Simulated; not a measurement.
# Ca7F16, r2SCAN: a self-consistent calculation at fixed positions

Program: an electronic-structure code (development build), plane waves with its own PAW datasets. The cell is a crystal's, with a point defect. It was generated, and needn't be a real material.

## Input

Lengths are in Å, energies in eV and positions fractional. Keys for the starting density, mixing and convergence are left out.

```yaml
crystal:
  lattice:
    - [0.0, 5.48010077, 5.48010077]
    - [5.48010077, 0.0, 5.48010077]
    - [5.48010077, 5.48010077, 0.0]
  atoms:
    - { symbol: Ca, position: [0.0, 0.0, 0.5] }
    - { symbol: Ca, position: [0.0, 0.5, 0.0] }
    - { symbol: Ca, position: [0.0, 0.5, 0.5] }
    - { symbol: Ca, position: [0.5, 0.0, 0.0] }
    - { symbol: Ca, position: [0.5, 0.0, 0.5] }
    - { symbol: Ca, position: [0.5, 0.5, 0.0] }
    - { symbol: Ca, position: [0.5, 0.5, 0.5] }
    - { symbol: F, position: [0.125, 0.125, 0.125], spin: 0.25 }
    - { symbol: F, position: [0.125, 0.125, 0.625], spin: 0.25 }
    - { symbol: F, position: [0.125, 0.625, 0.125], spin: 0.25 }
    - { symbol: F, position: [0.125, 0.625, 0.625] }
    - { symbol: F, position: [0.625, 0.125, 0.125], spin: 0.25 }
    - { symbol: F, position: [0.625, 0.125, 0.625] }
    - { symbol: F, position: [0.625, 0.625, 0.125] }
    - { symbol: F, position: [0.625, 0.625, 0.625] }
    - { symbol: F, position: [0.375, 0.375, 0.375] }
    - { symbol: F, position: [0.375, 0.375, 0.875] }
    - { symbol: F, position: [0.375, 0.875, 0.375] }
    - { symbol: F, position: [0.375, 0.875, 0.875], spin: 0.25 }
    - { symbol: F, position: [0.875, 0.375, 0.375] }
    - { symbol: F, position: [0.875, 0.375, 0.875], spin: 0.25 }
    - { symbol: F, position: [0.875, 0.875, 0.375], spin: 0.25 }
    - { symbol: F, position: [0.875, 0.875, 0.875], spin: 0.25 }
kpoints:
  mp_grid: { grid: [3, 3, 3], shift: [0.0, 0.0, 0.0] }
magnetization:
  spin_polarized: true
scf:
  occupations: { method: gaussian, width: 0.0228 }
hamiltonian:
  pseudopotentials: { kind: paw }
  xc: r2scan
basis:
  ecutwfc: 500
```

## Result

- Free energy: -25747.7658 eV per cell, -1119.4681 eV per atom (its zero depends on the PAW datasets)
- Energy extrapolated to zero smearing: -25747.7620 eV per cell
- Valence electrons: 182
- k-points at the start of the run: 4
- Spin: collinear
- Total spin moment of the cell: about 2.0 μB

Electrons near each atom are the smooth valence density's integral over a sphere (radii in Å: Ca 1.40, F 0.96). The spheres may overlap, only waves up to 11 Å⁻¹ are summed, and the values aren't ionic charges. The spin moments are the program's own, from other spheres that don't overlap.

| Atom | Electrons | Spin moment, μB |
|---|---|---|
| Ca 1 | 8.46 | 0.00 |
| Ca 2 | 8.46 | 0.00 |
| Ca 3 | 8.46 | 0.00 |
| Ca 4 | 8.46 | 0.00 |
| Ca 5 | 8.46 | 0.00 |
| Ca 6 | 8.46 | 0.00 |
| Ca 7 | 8.47 | 0.00 |
| F 8 | 6.65 | 0.23 |
| F 9 | 6.65 | 0.23 |
| F 10 | 6.65 | 0.23 |
| F 11 | 6.75 | 0.03 |
| F 12 | 6.65 | 0.23 |
| F 13 | 6.75 | 0.03 |
| F 14 | 6.75 | 0.03 |
| F 15 | 6.75 | 0.03 |
| F 16 | 6.75 | 0.03 |
| F 17 | 6.75 | 0.03 |
| F 18 | 6.75 | 0.03 |
| F 19 | 6.65 | 0.23 |
| F 20 | 6.75 | 0.03 |
| F 21 | 6.65 | 0.23 |
| F 22 | 6.65 | 0.23 |
| F 23 | 6.65 | 0.23 |

Long-wave Fourier components of the smooth valence density, as its integral over the cell times exp(-iG·r), in electrons:

| h k l | d, Å | Re | Im |
|---|---|---|---|
| 0 0 1 | 6.328 | -8.24 | 0.00 |
| 0 1 0 | 6.328 | -8.24 | 0.00 |
| 1 0 0 | 6.328 | -8.24 | 0.00 |
| 1 1 1 | 6.328 | -8.24 | 0.00 |
| 0 1 1 | 5.480 | -7.79 | 0.00 |
| 1 0 1 | 5.480 | -7.79 | 0.00 |
| 1 1 0 | 5.480 | -7.79 | 0.00 |
| 0 1 -1 | 3.875 | -6.70 | 0.00 |
| 1 0 -1 | 3.875 | -6.70 | 0.00 |
| 1 1 2 | 3.875 | -6.70 | 0.00 |
| 1 2 1 | 3.875 | -6.70 | 0.00 |
| 1 -1 0 | 3.875 | -6.70 | 0.00 |
| 2 1 1 | 3.875 | -6.70 | 0.00 |
| 0 1 2 | 3.305 | -5.90 | 0.00 |

This state isn't known to be the ground state.
